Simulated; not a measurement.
# Dy4Pb2Pd4, a composed functional: a self-consistent calculation at fixed positions

Program: an electronic-structure code (development build), plane waves with its own PAW datasets. The cell is strained, with displaced atoms. It was generated, and needn't be a real material.

## Input

Lengths are in Å, energies in eV and positions fractional. Keys for the starting density, mixing and convergence are left out.

```yaml
crystal:
  lattice:
    - [7.748043, -0.015795, 0.15451]
    - [-0.015795, 7.779146, -0.022344]
    - [0.072908, -0.010543, 3.714102]
  atoms:
    - { symbol: Dy, position: [0.183772, 0.692691, 0.545527] }
    - { symbol: Dy, position: [0.31942, 0.217235, 0.508845] }
    - { symbol: Dy, position: [0.825333, 0.313184, 0.434932] }
    - { symbol: Dy, position: [0.665422, 0.843289, 0.510986] }
    - { symbol: Pb, position: [0.97915, 0.005654, 0.014822] }
    - { symbol: Pb, position: [0.529045, 0.511949, 0.028667] }
    - { symbol: Pd, position: [0.371366, 0.906423, 0.995608] }
    - { symbol: Pd, position: [0.127471, 0.36314, 0.083941] }
    - { symbol: Pd, position: [0.616421, 0.10152, 0.039266] }
    - { symbol: Pd, position: [0.892159, 0.634185, 0.94178] }
kpoints:
  mp_grid: { grid: [3, 3, 5], shift: [0.5, 0.0, 0.0] }
magnetization:
  spin_polarized: false
scf:
  occupations: { method: fermi_dirac }
  lower_state_search: standard
hamiltonian:
  pseudopotentials: { kind: paw }
  xc: { exchange: r2scan, correlation: pbe }
basis:
  ecutwfc: 500
```

## Result

- Free energy: -94233.4123 eV per cell, -9423.3412 eV per atom (its zero depends on the PAW datasets)
- Energy extrapolated to zero smearing: -94232.8114 eV per cell
- Valence electrons: 180
- k-points at the start of the run: 23
- Spin: not polarised

Electrons near each atom are the smooth valence density's integral over a sphere (radii in Å: Dy 1.40, Pb 1.40, Pd 1.40). The spheres may overlap, only waves up to 11 Å⁻¹ are summed, and the values aren't ionic charges.

| Atom | Electrons |
|---|---|
| Dy 1 | 17.84 |
| Dy 2 | 17.95 |
| Dy 3 | 17.90 |
| Dy 4 | 17.91 |
| Pb 5 | 12.15 |
| Pb 6 | 12.11 |
| Pd 7 | 17.49 |
| Pd 8 | 17.51 |
| Pd 9 | 17.57 |
| Pd 10 | 17.37 |

Long-wave Fourier components of the smooth valence density, as its integral over the cell times exp(-iG·r), in electrons:

| h k l | d, Å | Re | Im |
|---|---|---|---|
| 0 1 0 | 7.779 | 5.71 | -2.79 |
| 1 0 0 | 7.744 | -0.50 | 0.21 |
| 1 -1 0 | 5.499 | -20.7 | 4.09 |
| 1 1 0 | 5.477 | -25.2 | 3.48 |
| 0 2 0 | 3.889 | -16.2 | 5.86 |
| 2 0 0 | 3.872 | -13.8 | -1.67 |
| 0 0 1 | 3.712 | 13.3 | -7.29 |
| 1 -2 0 | 3.481 | -10.6 | 12.7 |
| 2 -1 0 | 3.472 | -6.42 | -2.90 |
| 1 2 0 | 3.470 | -7.81 | 6.96 |
| 2 1 0 | 3.461 | 6.73 | 3.90 |
| 1 0 1 | 3.400 | 4.23 | 2.79 |
| 0 1 -1 | 3.357 | 23.5 | 0.81 |
| 0 1 1 | 3.343 | -14.2 | 2.96 |

This state isn't known to be the ground state.
